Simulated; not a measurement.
# Rb3Se2S8H, PBEsol: a self-consistent calculation at fixed positions

Program: an electronic-structure code (development build), plane waves with its own PAW datasets. The cell is a known structure type with other elements put in, at an estimated volume, with no exact symmetry. It was generated, and needn't be a real material.

## Input

Lengths are in Å, energies in eV and positions fractional. Keys for the starting density, mixing and convergence are left out.

```yaml
crystal:
  lattice:
    - [6.02993376, 3.52152051, -0.00590012]
    - [5.97852688, -3.43378216, -0.05111433]
    - [3.58418761, -0.0293974, -8.65298205]
  atoms:
    - { symbol: Rb, position: [0.007458, 0.994185, 0.994768] }
    - { symbol: Rb, position: [0.198016, 0.194735, 0.391697] }
    - { symbol: Rb, position: [0.797212, 0.814435, 0.610994] }
    - { symbol: Se, position: [0.436777, 0.413937, 0.761079] }
    - { symbol: Se, position: [0.578222, 0.579886, 0.226306] }
    - { symbol: S, position: [0.699155, 0.286579, 0.305756] }
    - { symbol: S, position: [0.730265, 0.308592, 0.689116] }
    - { symbol: S, position: [0.304841, 0.728515, 0.693541] }
    - { symbol: S, position: [0.265371, 0.717136, 0.308527] }
    - { symbol: S, position: [0.385789, 0.404937, 0.974324] }
    - { symbol: S, position: [0.616112, 0.603745, 0.016957] }
    - { symbol: S, position: [0.290341, 0.278165, 0.738824] }
    - { symbol: S, position: [0.720098, 0.723723, 0.259673] }
    - { symbol: H, position: [0.51081, 0.495567, 0.989327] }
kpoints:
  mp_grid: { grid: [3, 3, 2], shift: [0.0, 0.0, 0.0] }
magnetization:
  spin_polarized: false
scf:
  occupations: { method: fermi_dirac, width: 0.074 }
hamiltonian:
  pseudopotentials: { kind: paw }
  xc: pbesol
basis:
  ecutwfc: 420
```

## Result

- Free energy: -27583.2214 eV per cell, -1970.2301 eV per atom (its zero depends on the PAW datasets)
- Energy extrapolated to zero smearing: -27583.2214 eV per cell
- Valence electrons: 108
- k-points at the start of the run: 10
- Spin: not polarised

Electrons near each atom are the smooth valence density's integral over a sphere (radii in Å: Rb 1.40, Se 1.40, S 1.32, H 0.66). The spheres may overlap, only waves up to 11 Å⁻¹ are summed, and the values aren't ionic charges.

| Atom | Electrons |
|---|---|
| Rb 1 | 7.46 |
| Rb 2 | 7.44 |
| Rb 3 | 7.44 |
| Se 4 | 17.86 |
| Se 5 | 17.74 |
| S 6 | 6.26 |
| S 7 | 6.17 |
| S 8 | 5.93 |
| S 9 | 5.79 |
| S 10 | 6.09 |
| S 11 | 6.16 |
| S 12 | 6.07 |
| S 13 | 5.86 |
| H 14 | 0.93 |

Long-wave Fourier components of the smooth valence density, as its integral over the cell times exp(-iG·r), in electrons:

| h k l | d, Å | Re | Im |
|---|---|---|---|
| 0 0 1 | 8.635 | 2.23 | 0.75 |
| 1 0 0 | 5.939 | -28.8 | 1.08 |
| 0 1 0 | 5.840 | -27.2 | 0.26 |
| 1 1 1 | 5.788 | -17.0 | 0.27 |
| 1 1 0 | 5.536 | 25.0 | -1.32 |
| 1 0 1 | 5.415 | 8.03 | -0.89 |
| 0 1 1 | 5.408 | 9.03 | 1.13 |
| 1 0 -1 | 4.498 | -17.1 | 1.65 |
| 0 1 -1 | 4.417 | -19.8 | 0.90 |
| 0 0 2 | 4.318 | -28.4 | -1.28 |
| 1 1 2 | 4.308 | -12.7 | -0.26 |
| 1 1 -1 | 4.008 | 37.6 | -1.65 |
| 0 1 2 | 3.896 | 36.9 | 2.04 |
| 1 0 2 | 3.873 | 39.0 | 0.76 |

This state isn't known to be the ground state.
